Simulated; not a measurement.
# Sr3YPt8, r2SCAN: a self-consistent calculation at fixed positions

Program: an electronic-structure code (development build), plane waves with its own PAW datasets. The cell is a crystal's, with a point defect. It was generated, and needn't be a real material.

## Input

Lengths are in Å, energies in eV and positions fractional. Keys for the starting density, mixing and convergence are left out.

```yaml
crystal:
  lattice:
    - [-4.045824, 8.04317, 4.046661]
    - [4.051491, 0.000606, 4.051117]
    - [4.051576, 4.0242, 0.000521]
  atoms:
    - { symbol: Sr, position: [0.002843, 0.995596, 0.007588] }
    - { symbol: Sr, position: [0.498848, 0.506925, 0.993494] }
    - { symbol: "Y", position: [0.128784, 0.376732, 0.250645] }
    - { symbol: Sr, position: [0.625856, 0.879265, 0.247078] }
    - { symbol: Pt, position: [0.311384, 0.928884, 0.635893] }
    - { symbol: Pt, position: [0.808655, 0.429128, 0.627891] }
    - { symbol: Pt, position: [0.06706, 0.694237, 0.618981] }
    - { symbol: Pt, position: [0.558619, 0.187916, 0.620046] }
    - { symbol: Pt, position: [0.314715, 0.930883, 0.124849] }
    - { symbol: Pt, position: [0.81071, 0.433799, 0.130396] }
    - { symbol: Pt, position: [0.309328, 0.433971, 0.637991] }
    - { symbol: Pt, position: [0.809191, 0.935208, 0.630083] }
kpoints:
  mp_grid: { grid: [2, 4, 4], shift: [0.5, 0.0, 0.5] }
magnetization:
  spin_polarized: false
scf:
  occupations: { method: fermi_dirac, width: 0.1116 }
  lower_state_search: "off"
hamiltonian:
  pseudopotentials: { kind: paw }
  xc: r2scan
basis:
  ecutwfc: 500
```

## Result

- Free energy: -114829.8748 eV per cell, -9569.1562 eV per atom (its zero depends on the PAW datasets)
- Energy extrapolated to zero smearing: -114829.6908 eV per cell
- Valence electrons: 185
- k-points at the start of the run: 16
- Spin: not polarised

Electrons near each atom are the smooth valence density's integral over a sphere (radii in Å: Sr 1.40, Y 1.40, Pt 1.40). The spheres may overlap, only waves up to 11 Å⁻¹ are summed, and the values aren't ionic charges.

| Atom | Electrons |
|---|---|
| Sr 1 | 8.07 |
| Sr 2 | 8.07 |
| Y 3 | 8.65 |
| Sr 4 | 8.06 |
| Pt 5 | 16.92 |
| Pt 6 | 16.89 |
| Pt 7 | 16.88 |
| Pt 8 | 16.92 |
| Pt 9 | 16.91 |
| Pt 10 | 16.89 |
| Pt 11 | 16.91 |
| Pt 12 | 16.89 |

Long-wave Fourier components of the smooth valence density, as its integral over the cell times exp(-iG·r), in electrons:

| h k l | d, Å | Re | Im |
|---|---|---|---|
| 1 0 0 | 9.326 | -0.52 | -1.55 |
| 0 1 1 | 4.883 | -0.65 | 1.46 |
| 0 1 0 | 4.882 | 0.02 | 0.29 |
| 1 0 1 | 4.859 | 0.53 | -2.60 |
| 1 1 1 | 4.667 | -27.4 | -26.5 |
| 0 0 1 | 4.667 | -26.2 | 27.6 |
| 1 -1 0 | 4.667 | -28.5 | -25.5 |
| 2 0 0 | 4.663 | -29.3 | 25.0 |
| 1 -1 -1 | 4.050 | 0.71 | 0.19 |
| 1 1 0 | 4.050 | 1.69 | 0.30 |
| 2 0 1 | 4.023 | -1.74 | 0.12 |
| 1 0 -1 | 3.715 | -1.48 | 0.73 |
| 2 1 1 | 3.705 | -0.55 | 1.24 |
| 2 -1 0 | 3.704 | 1.48 | 0.70 |

This state isn't known to be the ground state.
